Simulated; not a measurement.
# I2O4Sr2Cd2, PBEsol: a self-consistent calculation at fixed positions

Program: an electronic-structure code (development build), plane waves with its own PAW datasets. The cell is a known structure type with other elements put in, then strained and with its atoms displaced. It was generated, and needn't be a real material.

## Input

Lengths are in Å, energies in eV and positions fractional. Keys for the starting density, mixing and convergence are left out.

```yaml
crystal:
  lattice:
    - [5.65892, -0.027792, -0.042166]
    - [2.861487, -6.544615, -0.019248]
    - [0.041189, 0.001555, -5.699441]
  atoms:
    - { symbol: I, position: [0.741614, 0.511174, 0.756263] }
    - { symbol: I, position: [0.254268, 0.497543, 0.262991] }
    - { symbol: O, position: [0.26081, 0.991312, 0.998195] }
    - { symbol: O, position: [0.767976, 0.997275, 0.503487] }
    - { symbol: O, position: [0.754137, 0.005952, 0.993005] }
    - { symbol: O, position: [0.264373, 0.990863, 0.496536] }
    - { symbol: Sr, position: [0.406132, 0.182367, 0.758599] }
    - { symbol: Sr, position: [0.599477, 0.801714, 0.242388] }
    - { symbol: Cd, position: [0.075305, 0.85174, 0.737371] }
    - { symbol: Cd, position: [0.928885, 0.149095, 0.247152] }
kpoints:
  mp_grid: { grid: [4, 3, 3], shift: [0.0, 0.0, 0.0] }
magnetization:
  spin_polarized: false
scf:
  occupations: { method: fermi_dirac }
  lower_state_search: "off"
hamiltonian:
  pseudopotentials: { kind: paw }
  xc: pbesol
basis:
  ecutwfc: 420
```

## Result

- Free energy: -40463.3389 eV per cell, -4046.3339 eV per atom (its zero depends on the PAW datasets)
- Energy extrapolated to zero smearing: -40463.2108 eV per cell
- Valence electrons: 118
- k-points at the start of the run: 19
- Spin: not polarised

Electrons near each atom are the smooth valence density's integral over a sphere (radii in Å: I 1.40, O 0.95, Sr 1.40, Cd 1.40). The spheres may overlap, only waves up to 11 Å⁻¹ are summed, and the values aren't ionic charges.

| Atom | Electrons |
|---|---|
| I 1 | 15.11 |
| I 2 | 15.10 |
| O 3 | 5.55 |
| O 4 | 5.54 |
| O 5 | 5.54 |
| O 6 | 5.54 |
| Sr 7 | 8.24 |
| Sr 8 | 8.21 |
| Cd 9 | 18.74 |
| Cd 10 | 18.66 |

Long-wave Fourier components of the smooth valence density, as its integral over the cell times exp(-iG·r), in electrons:

| h k l | d, Å | Re | Im |
|---|---|---|---|
| 0 1 0 | 6.530 | 20.5 | 1.59 |
| 0 0 1 | 5.699 | -0.90 | 0.30 |
| 1 1 0 | 5.211 | 18.7 | -0.91 |
| 1 0 0 | 5.173 | 17.3 | -0.22 |
| 0 1 -1 | 4.295 | 14.9 | -2.46 |
| 0 1 1 | 4.293 | -14.5 | -0.59 |
| 1 1 1 | 3.871 | 1.87 | -2.51 |
| 1 0 1 | 3.857 | -5.92 | 1.51 |
| 1 1 -1 | 3.820 | -4.71 | -1.76 |
| 1 0 -1 | 3.805 | 2.56 | 2.79 |
| 1 2 0 | 3.467 | 9.26 | 0.00 |
| 1 -1 0 | 3.434 | 8.71 | -0.12 |
| 0 2 0 | 3.265 | 24.5 | -1.05 |
| 1 2 1 | 2.973 | -55.5 | 0.56 |

This state isn't known to be the ground state.
